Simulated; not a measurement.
# Au2K2Sn2, a composed functional: a self-consistent calculation at fixed positions

Program: an electronic-structure code (development build), plane waves with its own PAW datasets. The cell is a known structure type with other elements put in, at an estimated volume. It was generated, and needn't be a real material.

## Input

Lengths are in Å, energies in eV and positions fractional. Keys for the starting density, mixing and convergence are left out.

```yaml
crystal:
  lattice:
    - [2.268203, 3.928639, 0.0]
    - [-2.268203, 3.928639, 0.0]
    - [0.0, 0.0, 9.51415]
  atoms:
    - { symbol: Au, position: [0.3333, 0.3334, 0.25] }
    - { symbol: Au, position: [0.6666, 0.6667, 0.75] }
    - { symbol: K, position: [0.0, 0.0, 0.0] }
    - { symbol: K, position: [0.0, 0.0, 0.5] }
    - { symbol: Sn, position: [0.3333, 0.3334, 0.75] }
    - { symbol: Sn, position: [0.6666, 0.6667, 0.25] }
kpoints:
  mp_grid: { grid: [3, 3, 1], shift: [0, 0, 0] }
magnetization:
  spin_polarized: false
scf:
  occupations: { method: fermi_dirac }
hamiltonian:
  pseudopotentials: { kind: paw }
  xc:
    exchange: pbe
    correlation: pbe
    exx: { coeff: 0.174, omega: 0.286 }
basis:
  ecutwfc: 420
```

## Result

The hybrid ran on the mesh above. Its free energy and density were then corrected to a 5×5×2 mesh, by adding the change that a PBE run showed between the two meshes.

- Free energy: -41434.5019 eV per cell, -6905.7503 eV per atom (its zero depends on the PAW datasets)
- Valence electrons: 84
- k-points at the start of the run: 4
- Spin: not polarised

Electrons near each atom are the smooth valence density's integral over a sphere (radii in Å: Au 1.40, K 1.40, Sn 1.40). The spheres may overlap, only waves up to 11 Å⁻¹ are summed, and the values aren't ionic charges.

| Atom | Electrons |
|---|---|
| Au 1 | 18.00 |
| Au 2 | 18.00 |
| K 3 | 7.87 |
| K 4 | 7.87 |
| Sn 5 | 12.36 |
| Sn 6 | 12.36 |

Long-wave Fourier components of the smooth valence density, as its integral over the cell times exp(-iG·r), in electrons:

| h k l | d, Å | Re | Im |
|---|---|---|---|
| 0 0 2 | 4.757 | -39.5 | 0.00 |
| 0 1 0 | 3.929 | -11.7 | 0.01 |
| 1 0 0 | 3.929 | -11.7 | -0.01 |
| 1 1 0 | 3.929 | -11.7 | 0.00 |
| 0 1 1 | 3.631 | -7.24 | 0.00 |
| 0 1 -1 | 3.631 | 7.24 | 0.00 |
| 1 0 1 | 3.631 | -7.24 | 0.00 |
| 1 0 -1 | 3.631 | 7.24 | 0.00 |
| 1 1 1 | 3.631 | 7.24 | 0.00 |
| 1 1 -1 | 3.631 | -7.24 | 0.00 |
| 0 1 2 | 3.029 | 30.1 | -0.01 |
| 0 1 -2 | 3.029 | 30.1 | -0.01 |
| 1 0 2 | 3.029 | 30.1 | 0.01 |
| 1 0 -2 | 3.029 | 30.1 | 0.01 |

This state isn't known to be the ground state.
